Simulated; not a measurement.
# O2Cd2, PBE: a self-consistent calculation at fixed positions

Program: an electronic-structure code (development build), plane waves with its own PAW datasets. The system is an isolated atom, molecule or cluster in a periodic box.

## Input

Lengths are in Å, energies in eV and positions fractional. Keys for the starting density, mixing and convergence are left out.

```yaml
crystal:
  lattice:
    - [13.68516, 0.0, 0.0]
    - [0.0, 12.533687, 0.0]
    - [0.0, 0.0, 13.16701]
  atoms:
    - { symbol: O, position: [0.618179024, 0.501115839, 0.424249758] }
    - { symbol: Cd, position: [0.464225716, 0.416898942, 0.396846432] }
    - { symbol: Cd, position: [0.603484925, 0.473827888, 0.603153568] }
    - { symbol: O, position: [0.381820976, 0.583101058, 0.41619462] }
kpoints:
  mp_grid: { grid: [1, 1, 1], shift: [0.0, 0.0, 0.0] }
magnetization:
  spin_polarized: false
scf:
  occupations: { method: methfessel_paxton, width: 0.0123 }
  lower_state_search: "off"
hamiltonian:
  pseudopotentials: { kind: paw }
  xc: pbe
basis:
  ecutwfc: 420
```

## Result

- Free energy: -17633.8626 eV per cell, -4408.4656 eV per atom (its zero depends on the PAW datasets)
- Energy extrapolated to zero smearing: -17633.8614 eV per cell
- Valence electrons: 52
- k-points at the start of the run: 1
- Spin: not polarised

Electrons near each atom are the smooth valence density's integral over a sphere (radii in Å: O 0.95, Cd 1.40). The spheres may overlap, only waves up to 11 Å⁻¹ are summed, and the values aren't ionic charges.

| Atom | Electrons |
|---|---|
| O 1 | 5.29 |
| Cd 2 | 18.45 |
| Cd 3 | 18.48 |
| O 4 | 5.22 |

Long-wave Fourier components of the smooth valence density, as its integral over the cell times exp(-iG·r), in electrons:

| h k l | d, Å | Re | Im |
|---|---|---|---|
| 1 0 0 | 13.685 | -43.2 | 7.38 |
| 0 0 1 | 13.167 | -41.6 | -5.97 |
| 0 1 0 | 12.534 | -47.1 | -9.43 |
| 1 0 1 | 9.488 | 24.9 | 0.43 |
| 1 0 -1 | 9.488 | 43.9 | -12.1 |
| 1 1 0 | 9.243 | 40.8 | 1.05 |
| 1 -1 0 | 9.243 | 37.0 | -17.3 |
| 0 1 1 | 9.078 | 35.5 | 11.3 |
| 0 1 -1 | 9.078 | 39.8 | 3.07 |
| 1 1 1 | 7.565 | -21.3 | -3.80 |
| 1 1 -1 | 7.565 | -44.0 | 2.70 |
| 1 -1 1 | 7.565 | -23.6 | 7.66 |
| 1 -1 -1 | 7.565 | -35.3 | 19.4 |
| 2 0 0 | 6.843 | 22.0 | -9.64 |

This state isn't known to be the ground state.
